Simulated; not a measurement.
# P4In4Fe2TiSn, a composed functional: a self-consistent calculation at fixed positions

Program: an electronic-structure code (development build), plane waves with its own PAW datasets. The cell is a stack of two films. It was generated, and needn't be a real material.

## Input

Lengths are in Å, energies in eV and positions fractional. Keys for the starting density, mixing and convergence are left out.

```yaml
crystal:
  lattice:
    - [4.094676, -0.054271, -0.040089]
    - [2.000338, 3.522162, -0.034152]
    - [-0.159891, -0.064972, 17.007282]
  atoms:
    - { symbol: P, position: [0.253116, 0.993175, 0.120216] }
    - { symbol: P, position: [0.599202, 0.30217, 0.307896] }
    - { symbol: P, position: [0.911156, 0.63948, 0.498183] }
    - { symbol: P, position: [0.232958, 0.959653, 0.706214] }
    - { symbol: In, position: [0.97302, 0.598594, 0.073207] }
    - { symbol: In, position: [0.254604, 0.939483, 0.271088] }
    - { symbol: In, position: [0.608639, 0.309796, 0.462891] }
    - { symbol: In, position: [0.886376, 0.634079, 0.652307] }
    - { symbol: Fe, position: [0.452983, 0.20096, 0.856879] }
    - { symbol: Fe, position: [0.078243, 0.906135, 0.975709] }
    - { symbol: Ti, position: [0.754347, 0.556027, 0.913243] }
    - { symbol: Sn, position: [0.106268, 0.86389, 0.807769] }
kpoints:
  mp_grid: { grid: [5, 5, 1], shift: [0.5, 0.5, 0.0] }
magnetization:
  spin_polarized: false
scf:
  occupations: { method: fermi_dirac, width: 0.0215 }
  lower_state_search: "off"
hamiltonian:
  pseudopotentials: { kind: paw }
  xc: { exchange: { rpbe: 0.42, slater: 0.58 }, correlation: pbe }
basis:
  ecutwfc: 420
```

## Result

- Free energy: -42099.9574 eV per cell, -3508.3298 eV per atom (its zero depends on the PAW datasets)
- Energy extrapolated to zero smearing: -42099.9533 eV per cell
- Valence electrons: 130
- k-points at the start of the run: 13
- Spin: not polarised

Electrons near each atom are the smooth valence density's integral over a sphere (radii in Å: P 1.39, In 1.40, Fe 1.40, Ti 1.40, Sn 1.40). The spheres may overlap, only waves up to 11 Å⁻¹ are summed, and the values aren't ionic charges.

| Atom | Electrons |
|---|---|
| P 1 | 4.68 |
| P 2 | 4.66 |
| P 3 | 4.70 |
| P 4 | 5.43 |
| In 5 | 11.89 |
| In 6 | 11.69 |
| In 7 | 11.72 |
| In 8 | 11.61 |
| Fe 9 | 15.95 |
| Fe 10 | 15.78 |
| Ti 11 | 11.07 |
| Sn 12 | 13.16 |

Long-wave Fourier components of the smooth valence density, as its integral over the cell times exp(-iG·r), in electrons:

| h k l | d, Å | Re | Im |
|---|---|---|---|
| 0 0 1 | 17.005 | 26.1 | 19.7 |
| 0 0 2 | 8.502 | 6.62 | 22.0 |
| 0 0 3 | 5.668 | -2.80 | 8.75 |
| 0 0 4 | 4.251 | 0.70 | -1.89 |
| 1 0 0 | 3.587 | 15.0 | -5.23 |
| 0 1 0 | 3.548 | 7.04 | 11.7 |
| 1 0 -1 | 3.519 | 19.3 | -16.6 |
| 1 1 0 | 3.505 | 6.08 | 4.25 |
| 1 0 1 | 3.501 | 10.7 | -7.33 |
| 0 1 -1 | 3.479 | 14.1 | 12.3 |
| 0 1 1 | 3.468 | 6.06 | 10.0 |
| 1 1 -1 | 3.447 | 10.4 | 5.00 |
| 1 1 1 | 3.419 | -9.96 | -6.48 |
| 0 0 5 | 3.401 | -15.3 | -28.9 |

This state isn't known to be the ground state.
